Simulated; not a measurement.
# Mg3Sb2, a composed functional: a self-consistent calculation at fixed positions

Program: an electronic-structure code (development build), plane waves with its own PAW datasets. The cell is a known structure type with other elements put in, at an estimated volume, with no exact symmetry. It was generated, and needn't be a real material.

## Input

Lengths are in Å, energies in eV and positions fractional. Keys for the starting density, mixing and convergence are left out.

```yaml
crystal:
  lattice:
    - [4.41994756, -0.02905766, 0.03982467]
    - [-2.23513801, 3.97232153, -0.00744388]
    - [0.06296193, 0.02276237, 6.94593939]
  atoms:
    - { symbol: Mg, position: [0.314598, 0.680086, 0.610889] }
    - { symbol: Mg, position: [0.619813, 0.363707, 0.367072] }
    - { symbol: Sb, position: [0.290307, 0.665311, 0.237385] }
    - { symbol: Sb, position: [0.715508, 0.42468, 0.786137] }
    - { symbol: Mg, position: [0.917298, 0.972255, 0.980785] }
kpoints:
  mp_grid: { grid: [5, 5, 3], shift: [0.0, 0.0, 0.0] }
magnetization:
  spin_polarized: false
scf:
  occupations: { method: cold, width: 0.111 }
  lower_state_search: "off"
hamiltonian:
  pseudopotentials: { kind: paw }
  xc: { exchange: r2scan, correlation: pbe }
basis:
  ecutwfc: 500
```

## Result

- Free energy: -18778.5658 eV per cell, -3755.7132 eV per atom (its zero depends on the PAW datasets)
- Energy extrapolated to zero smearing: -18778.5658 eV per cell
- Valence electrons: 60
- k-points at the start of the run: 38
- Spin: not polarised

Electrons near each atom are the smooth valence density's integral over a sphere (radii in Å: Mg 1.40, Sb 1.40). The spheres may overlap, only waves up to 11 Å⁻¹ are summed, and the values aren't ionic charges.

| Atom | Electrons |
|---|---|
| Mg 1 | 9.07 |
| Mg 2 | 9.01 |
| Sb 3 | 13.41 |
| Sb 4 | 13.39 |
| Mg 5 | 8.80 |

Long-wave Fourier components of the smooth valence density, as its integral over the cell times exp(-iG·r), in electrons:

| h k l | d, Å | Re | Im |
|---|---|---|---|
| 0 0 1 | 6.945 | 0.00 | -0.12 |
| 0 1 0 | 3.958 | -16.2 | 7.05 |
| 1 -1 0 | 3.880 | -8.57 | -2.14 |
| 1 0 0 | 3.837 | -7.05 | 2.15 |
| 0 0 2 | 3.473 | -11.1 | 4.77 |
| 0 1 1 | 3.448 | 15.0 | -1.60 |
| 0 1 -1 | 3.429 | 6.32 | 0.70 |
| 1 -1 1 | 3.406 | 16.7 | 4.03 |
| 1 0 1 | 3.386 | 0.33 | 10.3 |
| 1 -1 -1 | 3.369 | 2.88 | -0.80 |
| 1 0 -1 | 3.332 | 22.5 | 3.54 |
| 0 1 2 | 2.619 | 29.7 | -3.14 |
| 1 -1 2 | 2.604 | 27.5 | 10.6 |
| 0 1 -2 | 2.602 | 3.23 | 1.65 |

This state isn't known to be the ground state.
